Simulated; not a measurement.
# Br6SnCs2, r2SCAN: a self-consistent calculation at fixed positions

Program: an electronic-structure code (development build), plane waves with its own PAW datasets. The cell is a known structure type with other elements put in, then strained and with its atoms displaced. It was generated, and needn't be a real material.

## Input

Lengths are in Å, energies in eV and positions fractional. Keys for the starting density, mixing and convergence are left out.

```yaml
crystal:
  lattice:
    - [-0.098625, 5.284013, 5.266439]
    - [5.262577, -0.048462, 5.216276]
    - [5.284316, 5.255589, -0.070201]
  atoms:
    - { symbol: Br, position: [0.741893, 0.295619, 0.194076] }
    - { symbol: Br, position: [0.27046, 0.755833, 0.246974] }
    - { symbol: Br, position: [0.279985, 0.727919, 0.757968] }
    - { symbol: Br, position: [0.727764, 0.287254, 0.746097] }
    - { symbol: Br, position: [0.218865, 0.299741, 0.737156] }
    - { symbol: Br, position: [0.745879, 0.728642, 0.254921] }
    - { symbol: Sn, position: [0.471075, 0.505107, 0.496299] }
    - { symbol: Cs, position: [0.272212, 0.247588, 0.248657] }
    - { symbol: Cs, position: [0.760095, 0.764748, 0.73212] }
kpoints:
  mp_grid: { grid: [3, 3, 3], shift: [0.0, 0.0, 0.5] }
magnetization:
  spin_polarized: false
scf:
  occupations: { method: cold, width: 0.1095 }
  lower_state_search: "off"
hamiltonian:
  pseudopotentials: { kind: paw }
  xc: r2scan
basis:
  ecutwfc: 500
```

## Result

- Free energy: -34179.5849 eV per cell, -3797.7317 eV per atom (its zero depends on the PAW datasets)
- Energy extrapolated to zero smearing: -34179.5849 eV per cell
- Valence electrons: 74
- k-points at the start of the run: 14
- Spin: not polarised

Electrons near each atom are the smooth valence density's integral over a sphere (radii in Å: Br 1.40, Sn 1.40, Cs 1.40). The spheres may overlap, only waves up to 11 Å⁻¹ are summed, and the values aren't ionic charges.

| Atom | Electrons |
|---|---|
| Br 1 | 6.10 |
| Br 2 | 6.21 |
| Br 3 | 6.15 |
| Br 4 | 6.11 |
| Br 5 | 6.18 |
| Br 6 | 6.13 |
| Sn 7 | 12.28 |
| Cs 8 | 6.69 |
| Cs 9 | 6.69 |

Long-wave Fourier components of the smooth valence density, as the integral over the cell of the density times exp(-iG·r), in electrons:

| h k l | d, Å | Re | Im |
|---|---|---|---|
| 1 0 0 | 6.185 | -14.1 | -1.72 |
| 0 0 1 | 6.141 | -10.9 | -0.03 |
| 0 1 0 | 6.107 | -17.1 | 0.95 |
| 1 1 1 | 6.034 | -11.2 | -1.85 |
| 0 1 1 | 5.321 | 9.39 | -3.05 |
| 1 0 1 | 5.294 | 8.89 | 4.74 |
| 1 1 0 | 5.275 | 9.59 | 0.27 |
| 1 0 -1 | 3.790 | 9.84 | 1.07 |
| 1 -1 0 | 3.780 | 9.98 | 1.85 |
| 0 1 -1 | 3.744 | 9.52 | -0.89 |
| 2 1 1 | 3.729 | 9.17 | 0.83 |
| 1 1 2 | 3.726 | 10.0 | 1.71 |
| 1 2 1 | 3.704 | 9.91 | -0.71 |
| 1 -1 -1 | 3.237 | -7.13 | -1.73 |

This state isn't known to be the ground state.
